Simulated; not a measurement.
# Cs2F6NiNa, r2SCAN: a self-consistent calculation at fixed positions

Program: an electronic-structure code (development build), plane waves with its own PAW datasets. The cell is a known structure type with other elements put in, at an estimated volume. It was generated, and needn't be a real material.

## Input

Lengths are in Å, energies in eV and positions fractional. Keys for the starting density, mixing and convergence are left out.

```yaml
crystal:
  lattice:
    - [0.0, 4.346333, 4.346333]
    - [4.346333, 0.0, 4.346333]
    - [4.346333, 4.346333, 0.0]
  atoms:
    - { symbol: Cs, position: [0.25, 0.25, 0.25] }
    - { symbol: Cs, position: [0.75, 0.75, 0.75] }
    - { symbol: F, position: [0.762, 0.238, 0.238] }
    - { symbol: F, position: [0.238, 0.762, 0.238] }
    - { symbol: F, position: [0.238, 0.762, 0.762] }
    - { symbol: F, position: [0.762, 0.238, 0.762] }
    - { symbol: F, position: [0.238, 0.238, 0.762] }
    - { symbol: F, position: [0.762, 0.762, 0.238] }
    - { symbol: Ni, position: [0.0, 0.0, 0.0] }
    - { symbol: Na, position: [0.5, 0.5, 0.5] }
kpoints:
  mp_grid: { grid: [4, 4, 4], shift: [0.0, 0.0, 0.0] }
magnetization:
  spin_polarized: false
scf:
  occupations: { method: fermi_dirac }
  lower_state_search: "off"
hamiltonian:
  pseudopotentials: { kind: paw }
  xc: r2scan
basis:
  ecutwfc: 500
```

## Result

- Free energy: -23571.9506 eV per cell, -2357.1951 eV per atom (its zero depends on the PAW datasets)
- Energy extrapolated to zero smearing: -23571.8457 eV per cell
- Valence electrons: 87
- k-points at the start of the run: 8
- Spin: not polarised

Electrons near each atom are the smooth valence density's integral over a sphere (radii in Å: Cs 1.40, F 0.96, Ni 1.38, Na 1.40). The spheres may overlap, only waves up to 11 Å⁻¹ are summed, and the values aren't ionic charges.

| Atom | Electrons |
|---|---|
| Cs 1 | 6.73 |
| Cs 2 | 6.73 |
| F 3 | 6.68 |
| F 4 | 6.68 |
| F 5 | 6.68 |
| F 6 | 6.68 |
| F 7 | 6.68 |
| F 8 | 6.68 |
| Ni 9 | 17.21 |
| Na 10 | 8.41 |

Long-wave Fourier components of the smooth valence density, as the integral over the cell of the density times exp(-iG·r), in electrons:

| h k l | d, Å | Re | Im |
|---|---|---|---|
| 0 0 1 | 5.019 | 10.9 | 0.00 |
| 0 1 0 | 5.019 | 10.9 | 0.00 |
| 1 0 0 | 5.019 | 10.9 | 0.00 |
| 1 1 1 | 5.019 | 10.9 | 0.00 |
| 0 1 1 | 4.346 | 25.1 | 0.00 |
| 1 0 1 | 4.346 | 25.1 | 0.00 |
| 1 1 0 | 4.346 | 25.1 | 0.00 |
| 1 2 1 | 3.073 | 15.5 | 0.00 |
| 2 1 1 | 3.073 | 15.5 | 0.00 |
| 0 1 -1 | 3.073 | 15.5 | 0.00 |
| 1 0 -1 | 3.073 | 15.5 | 0.00 |
| 1 1 2 | 3.073 | 15.5 | 0.00 |
| 1 -1 0 | 3.073 | 15.5 | 0.00 |
| 1 1 -1 | 2.621 | 5.41 | 0.00 |

This state isn't known to be the ground state. Spin polarisation was switched off, and a magnetic state may lie much lower.
